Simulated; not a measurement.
# Tl2HgGeCl4, PBE with spin-orbit coupling: a self-consistent calculation at fixed positions

Program: an electronic-structure code (development build), plane waves with its own PAW datasets. The cell is a known structure type with other elements put in, then strained and with its atoms displaced. It was generated, and needn't be a real material.

## Input

Lengths are in Å, energies in eV and positions fractional. Keys for the starting density, mixing and convergence are left out.

```yaml
crystal:
  lattice:
    - [-3.800258, 4.025061, 3.292227]
    - [3.937941, -4.107313, 3.55226]
    - [3.790907, 4.097962, -3.389475]
  atoms:
    - { symbol: Tl, position: [0.497792, 0.992632, 0.488201] }
    - { symbol: Tl, position: [0.992219, 0.479522, 0.483483] }
    - { symbol: Hg, position: [0.497531, 0.512237, 0.002359] }
    - { symbol: Ge, position: [0.000595, 0.011146, 0.98129] }
    - { symbol: Cl, position: [0.387904, 0.39378, 0.33706] }
    - { symbol: Cl, position: [0.61039, 0.95547, 0.021918] }
    - { symbol: Cl, position: [0.060384, 0.059477, 0.669442] }
    - { symbol: Cl, position: [0.952489, 0.592128, 0.008284] }
kpoints:
  mp_grid: { grid: [4, 4, 3], shift: [0.5, 0.5, 0.0] }
magnetization:
  noncollinear: true
  spin_orbit: true
scf:
  occupations: { method: methfessel_paxton, width: 0.0139 }
hamiltonian:
  pseudopotentials: { kind: paw_fr }
  xc: pbe
basis:
  ecutwfc: 420
```

## Result

- Free energy: -45429.8762 eV per cell, -5678.7345 eV per atom (its zero depends on the PAW datasets)
- Energy extrapolated to zero smearing: -45429.8761 eV per cell
- Valence electrons: 88
- k-points at the start of the run: 24
- Spin: spinor wavefunctions, with every site's spin moment under 0.01 μB

Electrons near each atom are the smooth valence density's integral over a sphere (radii in Å: Tl 1.40, Hg 1.40, Ge 1.40, Cl 1.28). The spheres may overlap, only waves up to 11 Å⁻¹ are summed, and the values aren't ionic charges.

| Atom | Electrons |
|---|---|
| Tl 1 | 11.13 |
| Tl 2 | 11.15 |
| Hg 3 | 18.61 |
| Ge 4 | 12.71 |
| Cl 5 | 6.21 |
| Cl 6 | 6.22 |
| Cl 7 | 6.26 |
| Cl 8 | 6.16 |

Long-wave Fourier components of the smooth valence density, as its integral over the cell times exp(-iG·r), in electrons:

| h k l | d, Å | Re | Im |
|---|---|---|---|
| 1 -1 0 | 5.601 | 12.9 | 4.04 |
| 0 0 1 | 5.592 | 14.2 | -1.68 |
| 0 1 -1 | 5.294 | -4.02 | -1.00 |
| 0 1 0 | 5.228 | -3.49 | -1.22 |
| 1 0 0 | 5.170 | -3.01 | -0.41 |
| 1 0 -1 | 5.019 | -3.49 | -2.37 |
| 1 -1 1 | 4.061 | 33.7 | 4.50 |
| 1 -1 -1 | 3.862 | 31.8 | -1.90 |
| 1 1 -1 | 3.419 | 23.6 | -2.70 |
| 1 -2 1 | 3.237 | -2.88 | 12.7 |
| 0 1 -2 | 3.183 | -5.33 | 8.74 |
| 1 0 1 | 3.177 | -3.20 | 11.8 |
| 1 -2 0 | 3.170 | -3.53 | 9.06 |
| 0 1 1 | 3.140 | -3.56 | 12.6 |

This state isn't known to be the ground state.
